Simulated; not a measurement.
# Ho2Mn2O6, r2SCAN: a self-consistent calculation at fixed positions

Program: an electronic-structure code (development build), plane waves with its own PAW datasets. The cell is disordered. It was generated, and needn't be a real material.

## Input

Lengths are in Å, energies in eV and positions fractional. Keys for the starting density, mixing and convergence are left out.

```yaml
crystal:
  lattice:
    - [4.222392, -0.250922, 0.334945]
    - [0.914081, 4.89294, -1.879742]
    - [1.103773, 1.754909, 5.729786]
  atoms:
    - { symbol: Ho, position: [0.778225, 0.299813, 0.730324] }
    - { symbol: Ho, position: [0.379197, 0.836225, 0.971857] }
    - { symbol: Mn, position: [0.721178, 0.972364, 0.325686] }
    - { symbol: Mn, position: [0.120537, 0.32634, 0.22246] }
    - { symbol: O, position: [0.974691, 0.840484, 0.730261] }
    - { symbol: O, position: [0.679442, 0.551404, 0.407836] }
    - { symbol: O, position: [0.326094, 0.425489, 0.53199] }
    - { symbol: O, position: [0.858333, 0.636169, 0.097349] }
    - { symbol: O, position: [0.350717, 0.749215, 0.554681] }
    - { symbol: O, position: [0.337027, 0.070268, 0.629304] }
kpoints:
  mp_grid: { grid: [5, 4, 3], shift: [0.5, 0.0, 0.0] }
magnetization:
  spin_polarized: false
scf:
  occupations: { method: fermi_dirac }
  lower_state_search: standard
hamiltonian:
  pseudopotentials: { kind: paw }
  xc: r2scan
basis:
  ecutwfc: 500
```

## Result

- Free energy: -33859.2387 eV per cell, -3385.9239 eV per atom (its zero depends on the PAW datasets)
- Energy extrapolated to zero smearing: -33858.7934 eV per cell
- Valence electrons: 108
- k-points at the start of the run: 31
- Spin: not polarised

Electrons near each atom are the smooth valence density's integral over a sphere (radii in Å: Ho 1.40, Mn 1.40, O 0.95). The spheres may overlap, only waves up to 11 Å⁻¹ are summed, and the values aren't ionic charges.

| Atom | Electrons |
|---|---|
| Ho 1 | 18.83 |
| Ho 2 | 18.87 |
| Mn 3 | 14.20 |
| Mn 4 | 14.17 |
| O 5 | 5.54 |
| O 6 | 5.54 |
| O 7 | 5.52 |
| O 8 | 5.56 |
| O 9 | 5.49 |
| O 10 | 5.59 |

Long-wave Fourier components of the smooth valence density, as its integral over the cell times exp(-iG·r), in electrons:

| h k l | d, Å | Re | Im |
|---|---|---|---|
| 0 0 1 | 5.909 | -3.26 | 2.41 |
| 0 1 0 | 5.290 | 4.97 | -0.05 |
| 1 0 0 | 4.101 | -3.88 | 4.88 |
| 0 1 -1 | 4.063 | 1.55 | 11.8 |
| 1 0 1 | 3.831 | -0.46 | -13.7 |
| 0 1 1 | 3.830 | 7.43 | 13.7 |
| 1 1 0 | 3.411 | -0.87 | -15.4 |
| 1 1 1 | 3.188 | 5.52 | 13.6 |
| 1 -1 0 | 3.095 | -17.6 | 12.0 |
| 1 0 -1 | 3.042 | 2.74 | -3.52 |
| 1 -1 1 | 3.024 | 8.31 | -20.1 |
| 0 0 2 | 2.954 | -10.1 | -3.91 |
| 1 1 -1 | 2.765 | -12.0 | -39.7 |
| 1 0 2 | 2.731 | -34.5 | -31.3 |

This state isn't known to be the ground state.
